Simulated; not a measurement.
# Se2, PBE: a self-consistent calculation at fixed positions

Program: an electronic-structure code (development build), plane waves with its own PAW datasets. The system is an isolated atom, molecule or cluster in a periodic box.

## Input

Lengths are in Å, energies in eV and positions fractional. Keys for the starting density, mixing and convergence are left out.

```yaml
crystal:
  lattice:
    - [8.545305, 0.0, 0.0]
    - [0.0, 6.267807, 0.0]
    - [0.0, 0.0, 11.645244]
  atoms:
    - { symbol: Se, position: [0.521419, 0.336206, 0.842634] }
    - { symbol: Se, position: [0.482517, 0.227156, 0.669294] }
kpoints:
  mp_grid: { grid: [1, 1, 1], shift: [0.0, 0.0, 0.0] }
magnetization:
  spin_polarized: false
scf:
  occupations: { method: fermi_dirac }
  lower_state_search: "off"
hamiltonian:
  pseudopotentials: { kind: paw }
  xc: pbe
basis:
  ecutwfc: 420
```

## Result

- Free energy: -10936.6500 eV per cell, -5468.3250 eV per atom (its zero depends on the PAW datasets)
- Energy extrapolated to zero smearing: -10936.5113 eV per cell
- Valence electrons: 32
- k-points at the start of the run: 1
- Spin: not polarised

Electrons near each atom are the smooth valence density's integral over a sphere (radii in Å: Se 1.40). The spheres may overlap, only waves up to 11 Å⁻¹ are summed, and the values aren't ionic charges.

| Atom | Electrons |
|---|---|
| Se 1 | 14.93 |
| Se 2 | 14.93 |

Long-wave Fourier components of the smooth valence density, as its integral over the cell times exp(-iG·r), in electrons:

| h k l | d, Å | Re | Im |
|---|---|---|---|
| 0 0 1 | 11.645 | 0.99 | 26.5 |
| 1 0 0 | 8.545 | -29.9 | 0.37 |
| 1 0 1 | 6.889 | -1.15 | -23.0 |
| 1 0 -1 | 6.889 | -0.67 | 26.7 |
| 0 1 0 | 6.268 | -5.36 | -26.6 |
| 0 0 2 | 5.823 | -13.2 | 0.99 |
| 0 1 1 | 5.519 | 17.2 | -4.16 |
| 0 1 -1 | 5.519 | -27.0 | 4.40 |
| 1 1 0 | 5.054 | 5.12 | 23.9 |
| 1 -1 0 | 5.054 | 4.94 | -26.2 |
| 1 0 2 | 4.812 | 9.53 | -0.83 |
| 1 0 -2 | 4.812 | 15.3 | 0.96 |
| 1 1 1 | 4.636 | -13.8 | 3.51 |
| 1 1 -1 | 4.636 | 26.0 | -4.58 |

This state isn't known to be the ground state.
